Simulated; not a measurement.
# Li2Y2F8P, r2SCAN: a self-consistent calculation at fixed positions

Program: an electronic-structure code (development build), plane waves with its own PAW datasets. The cell is a crystal's, with a point defect. It was generated, and needn't be a real material.

## Input

Lengths are in Å, energies in eV and positions fractional. Keys for the starting density, mixing and convergence are left out.

```yaml
crystal:
  lattice:
    - [0.227052, 5.041835, 0.167907]
    - [5.391779, 0.227052, 0.089616]
    - [2.714494, 2.456595, -5.026573]
  atoms:
    - { symbol: Li, position: [0.373856, 0.137503, 0.744046] }
    - { symbol: Li, position: [0.636657, 0.879672, 0.238673] }
    - { symbol: "Y", position: [0.869065, 0.633576, 0.755272] }
    - { symbol: "Y", position: [0.1295, 0.393655, 0.248973] }
    - { symbol: F, position: [0.138818, 0.755362, 0.927585] }
    - { symbol: F, position: [0.294595, 0.958852, 0.390393] }
    - { symbol: F, position: [0.469873, 0.298036, 0.934859] }
    - { symbol: F, position: [0.826729, 0.617329, 0.411808] }
    - { symbol: F, position: [0.880992, 0.239218, 0.075255] }
    - { symbol: F, position: [0.760484, 0.057035, 0.562235] }
    - { symbol: F, position: [0.532435, 0.675679, 0.064623] }
    - { symbol: F, position: [0.175378, 0.414709, 0.585341] }
    - { symbol: P, position: [0.533489, 0.314048, 0.396603] }
kpoints:
  mp_grid: { grid: [4, 4, 4], shift: [0.0, 0.5, 0.0] }
magnetization:
  spin_polarized: false
scf:
  occupations: { method: gaussian, width: 0.0206 }
  lower_state_search: "off"
hamiltonian:
  pseudopotentials: { kind: paw }
  xc: r2scan
basis:
  ecutwfc: 500
```

## Result

- Free energy: -15378.9664 eV per cell, -1182.9974 eV per atom (its zero depends on the PAW datasets)
- Energy extrapolated to zero smearing: -15378.9647 eV per cell
- Valence electrons: 89
- k-points at the start of the run: 32
- Spin: not polarised

Electrons near each atom are the smooth valence density's integral over a sphere (radii in Å: Li 1.40, Y 1.40, F 0.96, P 1.39). The spheres may overlap, only waves up to 11 Å⁻¹ are summed, and the values aren't ionic charges.

| Atom | Electrons |
|---|---|
| Li 1 | 4.32 |
| Li 2 | 4.07 |
| Y 3 | 9.04 |
| Y 4 | 9.39 |
| F 5 | 6.80 |
| F 6 | 6.79 |
| F 7 | 6.77 |
| F 8 | 6.85 |
| F 9 | 6.79 |
| F 10 | 6.84 |
| F 11 | 6.84 |
| F 12 | 6.87 |
| P 13 | 5.27 |

Long-wave Fourier components of the smooth valence density, as its integral over the cell times exp(-iG·r), in electrons:

| h k l | d, Å | Re | Im |
|---|---|---|---|
| 0 0 1 | 5.145 | -1.00 | -4.20 |
| 0 1 0 | 4.824 | -11.7 | -2.43 |
| 0 1 1 | 4.705 | -8.66 | 2.27 |
| 1 0 0 | 4.633 | 4.71 | 0.38 |
| 1 0 1 | 4.399 | -7.37 | 0.75 |
| 1 1 1 | 3.835 | 1.01 | -2.85 |
| 1 -1 0 | 3.522 | -3.73 | -2.02 |
| 1 1 0 | 3.187 | -11.2 | 3.17 |
| 1 1 2 | 2.974 | 16.2 | 0.57 |
| 1 -1 -1 | 2.942 | -8.85 | -0.56 |
| 0 1 -1 | 2.932 | -2.92 | 1.67 |
| 1 0 -1 | 2.923 | -4.43 | -2.71 |
| 1 -1 1 | 2.872 | 9.81 | 1.10 |
| 0 1 2 | 2.852 | -5.69 | -0.20 |

This state isn't known to be the ground state.
